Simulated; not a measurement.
# Cu2Ti4S7, a composed functional: a self-consistent calculation at fixed positions

Program: an electronic-structure code (development build), plane waves with its own PAW datasets. The cell is a crystal's, with a point defect. It was generated, and needn't be a real material.

## Input

Lengths are in Å, energies in eV and positions fractional. Keys for the starting density, mixing and convergence are left out.

```yaml
crystal:
  lattice:
    - [-0.022401, 5.125475, 5.105358]
    - [5.102771, -0.0037, 5.086657]
    - [5.040536, 5.04454, 0.058534]
  atoms:
    - { symbol: Cu, position: [0.132504, 0.131183, 0.113249] }
    - { symbol: Cu, position: [0.869211, 0.834983, 0.872799] }
    - { symbol: Ti, position: [0.498006, 0.446576, 0.508754] }
    - { symbol: Ti, position: [0.018978, 0.532936, 0.515703] }
    - { symbol: Ti, position: [0.499778, 0.461168, 0.01159] }
    - { symbol: Ti, position: [0.476474, 0.029179, 0.513575] }
    - { symbol: S, position: [0.243578, 0.284963, 0.239591] }
    - { symbol: S, position: [0.27922, 0.744346, 0.75589] }
    - { symbol: S, position: [0.247333, 0.222186, 0.741947] }
    - { symbol: S, position: [0.713426, 0.251663, 0.76499] }
    - { symbol: S, position: [0.722834, 0.785232, 0.690171] }
    - { symbol: S, position: [0.229338, 0.762765, 0.279925] }
    - { symbol: S, position: [0.721378, 0.770129, 0.239236] }
kpoints:
  mp_grid: { grid: [3, 3, 3], shift: [0.5, 0.0, 0.0] }
magnetization:
  spin_polarized: false
scf:
  occupations: { method: fermi_dirac }
  lower_state_search: "off"
hamiltonian:
  pseudopotentials: { kind: paw }
  xc: { exchange: rpw86, correlation: none }
basis:
  ecutwfc: 420
```

## Result

- Free energy: -29514.9671 eV per cell, -2270.3821 eV per atom (its zero depends on the PAW datasets)
- Energy extrapolated to zero smearing: -29514.8178 eV per cell
- Valence electrons: 128
- k-points at the start of the run: 14
- Spin: not polarised

Electrons near each atom are the smooth valence density's integral over a sphere (radii in Å: Cu 1.40, Ti 1.40, S 1.32). The spheres may overlap, only waves up to 11 Å⁻¹ are summed, and the values aren't ionic charges.

| Atom | Electrons |
|---|---|
| Cu 1 | 18.71 |
| Cu 2 | 18.66 |
| Ti 3 | 10.74 |
| Ti 4 | 11.02 |
| Ti 5 | 10.96 |
| Ti 6 | 11.24 |
| S 7 | 5.52 |
| S 8 | 5.40 |
| S 9 | 5.76 |
| S 10 | 5.45 |
| S 11 | 5.66 |
| S 12 | 5.53 |
| S 13 | 5.37 |

Long-wave Fourier components of the smooth valence density, as its integral over the cell times exp(-iG·r), in electrons:

| h k l | d, Å | Re | Im |
|---|---|---|---|
| 1 0 0 | 5.911 | 0.52 | -8.03 |
| 0 1 0 | 5.882 | 3.03 | 1.62 |
| 1 1 1 | 5.877 | -6.04 | -5.43 |
| 0 0 1 | 5.787 | 3.53 | 7.28 |
| 1 0 1 | 5.086 | -4.13 | 0.23 |
| 0 1 1 | 5.082 | 0.18 | -0.74 |
| 1 1 0 | 5.066 | -11.2 | 9.11 |
| 1 -1 0 | 3.625 | 33.9 | -9.64 |
| 2 1 1 | 3.617 | -35.4 | -10.7 |
| 1 2 1 | 3.603 | -25.1 | -5.57 |
| 1 0 -1 | 3.574 | 33.9 | 2.15 |
| 1 1 2 | 3.565 | -26.8 | 8.28 |
| 0 1 -1 | 3.562 | 26.3 | -0.67 |
| 2 0 1 | 3.091 | -35.9 | -2.14 |

This state isn't known to be the ground state.
